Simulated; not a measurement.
# Rh3Sm2BFe5, PBE: a self-consistent calculation at fixed positions

Program: an electronic-structure code (development build), plane waves with its own PAW datasets. The cell is a stack of two films. It was generated, and needn't be a real material.

## Input

Lengths are in Å, energies in eV and positions fractional. Keys for the starting density, mixing and convergence are left out.

```yaml
crystal:
  lattice:
    - [4.243153, -0.046022, 0.004071]
    - [-0.060073, 5.561092, -0.032372]
    - [0.007883, -0.048021, 8.260828]
  atoms:
    - { symbol: Rh, position: [0.628465, 0.590986, 0.104752] }
    - { symbol: Rh, position: [0.142715, 0.335476, 0.309274] }
    - { symbol: Rh, position: [0.126286, 0.83902, 0.298382] }
    - { symbol: Sm, position: [0.621665, 0.092373, 0.10614] }
    - { symbol: B, position: [0.13412, 0.595079, 0.104976] }
    - { symbol: Sm, position: [0.597481, 0.206584, 0.674817] }
    - { symbol: Fe, position: [0.582081, 0.711852, 0.830724] }
    - { symbol: Fe, position: [0.611506, 0.713625, 0.510358] }
    - { symbol: Fe, position: [0.104243, 0.970277, 0.913477] }
    - { symbol: Fe, position: [0.110792, 0.718341, 0.678116] }
    - { symbol: Fe, position: [0.108671, 0.459378, 0.910294] }
kpoints:
  mp_grid: { grid: [4, 3, 2], shift: [0.0, 0.0, 0.0] }
magnetization:
  spin_polarized: false
scf:
  occupations: { method: fermi_dirac }
  lower_state_search: "off"
hamiltonian:
  pseudopotentials: { kind: paw }
  xc: pbe
basis:
  ecutwfc: 420
```

## Result

- Free energy: -58243.3245 eV per cell, -5294.8477 eV per atom (its zero depends on the PAW datasets)
- Energy extrapolated to zero smearing: -58242.3488 eV per cell
- Valence electrons: 166
- k-points at the start of the run: 14
- Spin: not polarised

Electrons near each atom are the smooth valence density's integral over a sphere (radii in Å: Rh 1.40, Sm 1.40, B 1.15, Fe 1.40). The spheres may overlap, only waves up to 11 Å⁻¹ are summed, and the values aren't ionic charges.

| Atom | Electrons |
|---|---|
| Rh 1 | 16.48 |
| Rh 2 | 16.03 |
| Rh 3 | 16.16 |
| Sm 4 | 13.87 |
| B 5 | 3.39 |
| Sm 6 | 13.60 |
| Fe 7 | 15.84 |
| Fe 8 | 15.30 |
| Fe 9 | 15.62 |
| Fe 10 | 15.67 |
| Fe 11 | 16.02 |

Long-wave Fourier components of the smooth valence density, as its integral over the cell times exp(-iG·r), in electrons:

| h k l | d, Å | Re | Im |
|---|---|---|---|
| 0 0 1 | 8.260 | 20.4 | 6.50 |
| 0 1 0 | 5.560 | -9.01 | 30.6 |
| 0 1 -1 | 4.637 | 11.7 | -4.64 |
| 0 1 1 | 4.588 | -13.4 | -6.86 |
| 1 0 0 | 4.242 | 1.74 | -7.43 |
| 0 0 2 | 4.130 | -10.9 | 4.78 |
| 1 0 1 | 3.776 | -0.51 | -4.89 |
| 1 0 -1 | 3.771 | 7.90 | 5.34 |
| 1 -1 0 | 3.408 | 3.80 | 2.25 |
| 1 1 0 | 3.338 | -0.41 | -2.86 |
| 0 1 -2 | 3.334 | 0.32 | 2.91 |
| 0 1 2 | 3.297 | -4.99 | 3.20 |
| 1 -1 1 | 3.160 | 4.61 | -5.43 |
| 1 -1 -1 | 3.141 | 0.06 | 10.3 |

This state isn't known to be the ground state.
